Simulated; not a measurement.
# Zr2V4C5, a composed functional: a self-consistent calculation at fixed positions

Program: an electronic-structure code (development build), plane waves with its own PAW datasets. The cell is a known structure type with other elements put in, at an estimated volume. It was generated, and needn't be a real material.

## Input

Lengths are in Å, energies in eV and positions fractional. Keys for the starting density, mixing and convergence are left out.

```yaml
crystal:
  lattice:
    - [3.269731, 0.0, 0.0]
    - [-1.634866, 2.831681, 0.0]
    - [-1.634866, 0.943894, 13.435834]
  atoms:
    - { symbol: Zr, position: [0.6298, 0.3702, 0.8894] }
    - { symbol: V, position: [0.1752, 0.8248, 0.5256] }
    - { symbol: V, position: [0.352, 0.648, 0.056] }
    - { symbol: C, position: [0.0, 0.0, 0.0] }
    - { symbol: C, position: [0.266, 0.734, 0.798] }
    - { symbol: V, position: [0.0696, 0.9304, 0.2088] }
    - { symbol: Zr, position: [0.8984, 0.1016, 0.6952] }
    - { symbol: C, position: [0.5303, 0.4697, 0.5909] }
    - { symbol: C, position: [0.3993, 0.6007, 0.1979] }
    - { symbol: V, position: [0.4502, 0.5498, 0.3506] }
    - { symbol: C, position: [0.1283, 0.8717, 0.3849] }
kpoints:
  mp_grid: { grid: [6, 6, 2], shift: [0.0, 0.0, 0.5] }
magnetization:
  spin_polarized: false
scf:
  occupations: { method: fermi_dirac, width: 0.0365 }
  lower_state_search: "off"
hamiltonian:
  pseudopotentials: { kind: paw }
  xc: { exchange: r2scan, correlation: pbesol }
basis:
  ecutwfc: 500
```

## Result

- Free energy: -21356.2452 eV per cell, -1941.4768 eV per atom (its zero depends on the PAW datasets)
- Energy extrapolated to zero smearing: -21356.2356 eV per cell
- Valence electrons: 96
- k-points at the start of the run: 21
- Spin: not polarised

Electrons near each atom are the smooth valence density's integral over a sphere (radii in Å: Zr 1.40, V 1.40, C 1.06). The spheres may overlap, only waves up to 11 Å⁻¹ are summed, and the values aren't ionic charges.

| Atom | Electrons |
|---|---|
| Zr 1 | 10.40 |
| V 2 | 12.80 |
| V 3 | 13.03 |
| C 4 | 4.02 |
| C 5 | 4.01 |
| V 6 | 13.20 |
| Zr 7 | 10.33 |
| C 8 | 3.98 |
| C 9 | 4.41 |
| V 10 | 13.08 |
| C 11 | 4.21 |

Long-wave Fourier components of the smooth valence density, as its integral over the cell times exp(-iG·r), in electrons:

| h k l | d, Å | Re | Im |
|---|---|---|---|
| 0 0 1 | 13.436 | 0.22 | -7.00 |
| 0 0 2 | 6.718 | -0.05 | -2.19 |
| 0 0 3 | 4.479 | 1.83 | 3.20 |
| 0 0 4 | 3.359 | 0.88 | -4.04 |
| 0 1 0 | 2.825 | -1.36 | 17.0 |
| 1 0 0 | 2.825 | -1.36 | -17.0 |
| 1 -1 -1 | 2.825 | -1.36 | 17.0 |
| 0 1 1 | 2.804 | 8.57 | -0.94 |
| 1 0 -1 | 2.804 | 8.57 | 0.94 |
| 1 -1 0 | 2.804 | 8.57 | -0.94 |
| 0 1 -1 | 2.726 | -15.6 | -5.47 |
| 1 -1 -2 | 2.726 | -15.6 | -5.47 |
| 1 0 1 | 2.726 | -15.6 | 5.47 |
| 0 0 5 | 2.687 | 1.34 | 2.90 |

This state isn't known to be the ground state.
